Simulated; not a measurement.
# Pt4Na2, r2SCAN with spin-orbit coupling: a self-consistent calculation at fixed positions

Program: an electronic-structure code (development build), plane waves with its own PAW datasets. The cell is strained, with displaced atoms. It was generated, and needn't be a real material.

## Input

Lengths are in Å, energies in eV and positions fractional. Keys for the starting density, mixing and convergence are left out.

```yaml
crystal:
  lattice:
    - [-0.01727, 3.924047, 3.846687]
    - [3.95019, 0.0089, 3.820516]
    - [3.888011, 3.835698, 0.071079]
  atoms:
    - { symbol: Pt, position: [0.52294, 0.453292, 0.505769] }
    - { symbol: Pt, position: [0.983435, 0.461189, 0.522961] }
    - { symbol: Pt, position: [0.492769, 0.454976, 0.026564] }
    - { symbol: Pt, position: [0.49742, 0.968196, 0.462214] }
    - { symbol: Na, position: [0.131146, 0.126542, 0.101006] }
    - { symbol: Na, position: [0.869899, 0.865141, 0.933775] }
kpoints:
  mp_grid: { grid: [4, 4, 4], shift: [0.0, 0.0, 0.0] }
magnetization:
  noncollinear: true
  spin_orbit: true
scf:
  occupations: { method: methfessel_paxton, width: 0.0406 }
hamiltonian:
  pseudopotentials: { kind: paw_fr }
  xc: r2scan
basis:
  ecutwfc: 500
```

## Result

- Free energy: -53026.0390 eV per cell, -8837.6732 eV per atom (its zero depends on the PAW datasets)
- Energy extrapolated to zero smearing: -53026.0391 eV per cell
- Valence electrons: 90
- k-points at the start of the run: 36
- Spin: spinor wavefunctions, with every site's spin moment under 0.01 μB

Electrons near each atom are the smooth valence density's integral over a sphere (radii in Å: Pt 1.40, Na 1.40). The spheres may overlap, only waves up to 11 Å⁻¹ are summed, and the values aren't ionic charges.

| Atom | Electrons |
|---|---|
| Pt 1 | 16.95 |
| Pt 2 | 16.94 |
| Pt 3 | 17.01 |
| Pt 4 | 16.99 |
| Na 5 | 8.32 |
| Na 6 | 8.38 |

Long-wave Fourier components of the smooth valence density, as its integral over the cell times exp(-iG·r), in electrons:

| h k l | d, Å | Re | Im |
|---|---|---|---|
| 1 0 0 | 4.514 | -17.9 | 2.62 |
| 1 1 1 | 4.489 | 18.0 | 10.5 |
| 0 1 0 | 4.472 | -16.7 | -8.41 |
| 0 0 1 | 4.379 | -14.7 | -4.54 |
| 0 1 1 | 3.927 | 4.10 | -2.74 |
| 1 0 1 | 3.874 | 2.70 | 2.70 |
| 1 1 0 | 3.797 | -0.80 | -1.11 |
| 1 -1 0 | 2.787 | 11.7 | -3.74 |
| 2 1 1 | 2.747 | -11.6 | -2.63 |
| 1 2 1 | 2.746 | -13.4 | 2.20 |
| 1 1 2 | 2.730 | -8.87 | -3.92 |
| 1 0 -1 | 2.713 | 12.2 | -6.43 |
| 0 1 -1 | 2.678 | 11.5 | 4.48 |
| 0 2 1 | 2.373 | -20.7 | -8.48 |

This state isn't known to be the ground state.
